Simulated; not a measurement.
# B2Ru4, r2SCAN: a self-consistent calculation at fixed positions

Program: an electronic-structure code (development build), plane waves with its own PAW datasets. The cell is a known structure type with other elements put in, at an estimated volume. It was generated, and needn't be a real material.

## Input

Lengths are in Å, energies in eV and positions fractional. Keys for the starting density, mixing and convergence are left out.

```yaml
crystal:
  lattice:
    - [0.0, 3.561344, 3.561344]
    - [3.561344, 0.0, 3.561344]
    - [3.561344, 3.561344, 0.0]
  atoms:
    - { symbol: B, position: [0.0, 0.0, 0.0] }
    - { symbol: B, position: [0.25, 0.25, 0.25] }
    - { symbol: Ru, position: [0.625, 0.625, 0.625] }
    - { symbol: Ru, position: [0.125, 0.625, 0.625] }
    - { symbol: Ru, position: [0.625, 0.625, 0.125] }
    - { symbol: Ru, position: [0.625, 0.125, 0.625] }
kpoints:
  mp_grid: { grid: [5, 5, 5], shift: [0.0, 0.0, 0.0] }
magnetization:
  spin_polarized: false
scf:
  occupations: { method: fermi_dirac }
  lower_state_search: "off"
hamiltonian:
  pseudopotentials: { kind: paw }
  xc: r2scan
basis:
  ecutwfc: 500
```

## Result

- Free energy: -23864.8563 eV per cell, -3977.4760 eV per atom (its zero depends on the PAW datasets)
- Energy extrapolated to zero smearing: -23864.6932 eV per cell
- Valence electrons: 70
- k-points at the start of the run: 10
- Spin: not polarised

Electrons near each atom are the smooth valence density's integral over a sphere (radii in Å: B 1.15, Ru 1.40). The spheres may overlap, only waves up to 11 Å⁻¹ are summed, and the values aren't ionic charges.

| Atom | Electrons |
|---|---|
| B 1 | 2.00 |
| B 2 | 2.00 |
| Ru 3 | 15.33 |
| Ru 4 | 15.33 |
| Ru 5 | 15.33 |
| Ru 6 | 15.33 |

Long-wave Fourier components of the smooth valence density, as its integral over the cell times exp(-iG·r), in electrons:

| h k l | d, Å | Re | Im |
|---|---|---|---|
| 0 0 1 | 4.112 | -15.1 | 15.1 |
| 0 1 0 | 4.112 | -15.1 | 15.1 |
| 1 0 0 | 4.112 | -15.1 | 15.1 |
| 1 1 1 | 4.112 | -15.1 | -15.1 |
| 0 1 -1 | 2.518 | 1.59 | 0.00 |
| 1 0 -1 | 2.518 | 1.59 | 0.00 |
| 1 1 2 | 2.518 | 1.59 | 0.00 |
| 1 2 1 | 2.518 | 1.59 | 0.00 |
| 1 -1 0 | 2.518 | 1.59 | 0.00 |
| 2 1 1 | 2.518 | 1.59 | 0.00 |
| 0 1 2 | 2.148 | 9.56 | 9.56 |
| 0 2 1 | 2.148 | 9.56 | 9.56 |
| 1 0 2 | 2.148 | 9.56 | 9.56 |
| 1 1 -1 | 2.148 | 9.56 | -9.56 |

This state isn't known to be the ground state.
